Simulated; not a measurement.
# Cs2Gd2Mn2Se6, PBE: a self-consistent calculation at fixed positions

Program: an electronic-structure code (development build), plane waves with its own PAW datasets. The cell is disordered. It was generated, and needn't be a real material.

## Input

Lengths are in Å, energies in eV and positions fractional. Keys for the starting density, mixing and convergence are left out.

```yaml
crystal:
  lattice:
    - [8.956176, -1.168593, 0.484854]
    - [0.349059, 5.874383, 1.355682]
    - [-0.224814, -1.114469, 6.934928]
  atoms:
    - { symbol: Cs, position: [0.357469, 0.957521, 0.347751] }
    - { symbol: Cs, position: [0.667599, 0.024406, 0.76958] }
    - { symbol: Gd, position: [0.561928, 0.494317, 0.104027] }
    - { symbol: Gd, position: [0.938685, 0.33844, 0.089703] }
    - { symbol: Mn, position: [0.256161, 0.784638, 0.888128] }
    - { symbol: Mn, position: [0.79755, 0.577552, 0.515086] }
    - { symbol: Se, position: [0.130016, 0.259257, 0.635549] }
    - { symbol: Se, position: [0.743929, 0.907102, 0.237172] }
    - { symbol: Se, position: [0.267593, 0.286052, 0.959783] }
    - { symbol: Se, position: [0.430001, 0.45577, 0.65653] }
    - { symbol: Se, position: [0.039216, 0.834736, 0.623746] }
    - { symbol: Se, position: [0.025168, 0.836636, 0.150479] }
kpoints:
  mp_grid: { grid: [2, 3, 3], shift: [0.5, 0.0, 0.0] }
magnetization:
  spin_polarized: false
scf:
  occupations: { method: fermi_dirac }
  lower_state_search: "off"
hamiltonian:
  pseudopotentials: { kind: paw }
  xc: pbe
basis:
  ecutwfc: 420
```

## Result

- Free energy: -70601.3856 eV per cell, -5883.4488 eV per atom (its zero depends on the PAW datasets)
- Energy extrapolated to zero smearing: -70600.1326 eV per cell
- Valence electrons: 180
- k-points at the start of the run: 9
- Spin: not polarised

Electrons near each atom are the smooth valence density's integral over a sphere (radii in Å: Cs 1.40, Gd 1.40, Mn 1.40, Se 1.40). The spheres may overlap, only waves up to 11 Å⁻¹ are summed, and the values aren't ionic charges.

| Atom | Electrons |
|---|---|
| Cs 1 | 6.71 |
| Cs 2 | 6.70 |
| Gd 3 | 15.77 |
| Gd 4 | 15.75 |
| Mn 5 | 13.88 |
| Mn 6 | 13.83 |
| Se 7 | 14.79 |
| Se 8 | 14.95 |
| Se 9 | 14.94 |
| Se 10 | 14.84 |
| Se 11 | 14.81 |
| Se 12 | 14.90 |

Long-wave Fourier components of the smooth valence density, as its integral over the cell times exp(-iG·r), in electrons:

| h k l | d, Å | Re | Im |
|---|---|---|---|
| 1 0 0 | 9.021 | 19.2 | -11.0 |
| 0 0 1 | 7.005 | 15.1 | 4.11 |
| 0 1 0 | 6.015 | -10.5 | 7.25 |
| 1 0 1 | 5.659 | 31.3 | -15.1 |
| 1 0 -1 | 5.415 | -39.2 | -7.47 |
| 1 -1 0 | 5.148 | 35.9 | -11.8 |
| 1 1 0 | 4.873 | 7.36 | 4.95 |
| 0 1 1 | 4.725 | 10.4 | -20.6 |
| 2 0 0 | 4.511 | -1.44 | -3.09 |
| 0 1 -1 | 4.418 | -12.8 | -0.06 |
| 1 -1 -1 | 4.213 | -6.71 | 7.87 |
| 1 1 1 | 4.159 | 8.45 | 4.95 |
| 1 -1 1 | 4.086 | -10.4 | 14.8 |
| 2 0 1 | 3.874 | 4.32 | -7.56 |

This state isn't known to be the ground state.
